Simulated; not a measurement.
# Sr2InTaO6, r2SCAN: a self-consistent calculation at fixed positions

Program: an electronic-structure code (development build), plane waves with its own PAW datasets. The cell is strained, with displaced atoms. It was generated, and needn't be a real material.

## Input

Lengths are in Å, energies in eV and positions fractional. Keys for the starting density, mixing and convergence are left out.

```yaml
crystal:
  lattice:
    - [0.07462, 4.094215, 4.121555]
    - [3.973037, 0.086611, 4.109564]
    - [3.988651, 4.097838, 0.070997]
  atoms:
    - { symbol: Sr, position: [0.245816, 0.256141, 0.253996] }
    - { symbol: Sr, position: [0.755072, 0.749392, 0.739229] }
    - { symbol: In, position: [0.00562, 0.003459, 0.000311] }
    - { symbol: Ta, position: [0.508121, 0.502647, 0.490658] }
    - { symbol: O, position: [0.730661, 0.245797, 0.270103] }
    - { symbol: O, position: [0.252238, 0.750017, 0.254594] }
    - { symbol: O, position: [0.259925, 0.74172, 0.744095] }
    - { symbol: O, position: [0.748587, 0.241757, 0.753733] }
    - { symbol: O, position: [0.250907, 0.245904, 0.744982] }
    - { symbol: O, position: [0.738639, 0.744185, 0.260269] }
kpoints:
  mp_grid: { grid: [4, 4, 4], shift: [0.5, 0.0, 0.5] }
magnetization:
  spin_polarized: false
scf:
  occupations: { method: cold, width: 0.0393 }
  lower_state_search: "off"
hamiltonian:
  pseudopotentials: { kind: paw }
  xc: r2scan
basis:
  ecutwfc: 500
```

## Result

- Free energy: -26091.0313 eV per cell, -2609.1031 eV per atom (its zero depends on the PAW datasets)
- Energy extrapolated to zero smearing: -26091.0313 eV per cell
- Valence electrons: 82
- k-points at the start of the run: 32
- Spin: not polarised

Electrons near each atom are the smooth valence density's integral over a sphere (radii in Å: Sr 1.40, In 1.40, Ta 1.40, O 0.95). The spheres may overlap, only waves up to 11 Å⁻¹ are summed, and the values aren't ionic charges.

| Atom | Electrons |
|---|---|
| Sr 1 | 7.99 |
| Sr 2 | 8.00 |
| In 3 | 12.22 |
| Ta 4 | 12.04 |
| O 5 | 5.87 |
| O 6 | 5.81 |
| O 7 | 5.83 |
| O 8 | 5.79 |
| O 9 | 5.80 |
| O 10 | 5.81 |

Long-wave Fourier components of the smooth valence density, as the integral over the cell of the density times exp(-iG·r), in electrons:

| h k l | d, Å | Re | Im |
|---|---|---|---|
| 1 1 1 | 4.736 | 0.76 | -0.50 |
| 0 0 1 | 4.628 | -1.37 | -0.44 |
| 1 0 0 | 4.619 | -0.45 | 0.03 |
| 0 1 0 | 4.603 | 0.51 | -0.09 |
| 1 1 0 | 4.079 | 15.8 | -0.55 |
| 1 0 1 | 4.051 | 15.8 | -0.19 |
| 0 1 1 | 3.942 | 15.8 | 0.29 |
| 2 1 1 | 2.904 | 13.4 | -1.28 |
| 1 1 2 | 2.858 | 13.1 | 0.77 |
| 1 2 1 | 2.855 | 13.1 | -1.96 |
| 0 1 -1 | 2.846 | 13.0 | -1.09 |
| 1 0 -1 | 2.815 | 13.0 | -1.98 |
| 1 -1 0 | 2.794 | 12.8 | 0.17 |
| 2 2 1 | 2.479 | 1.36 | -0.24 |

This state isn't known to be the ground state.
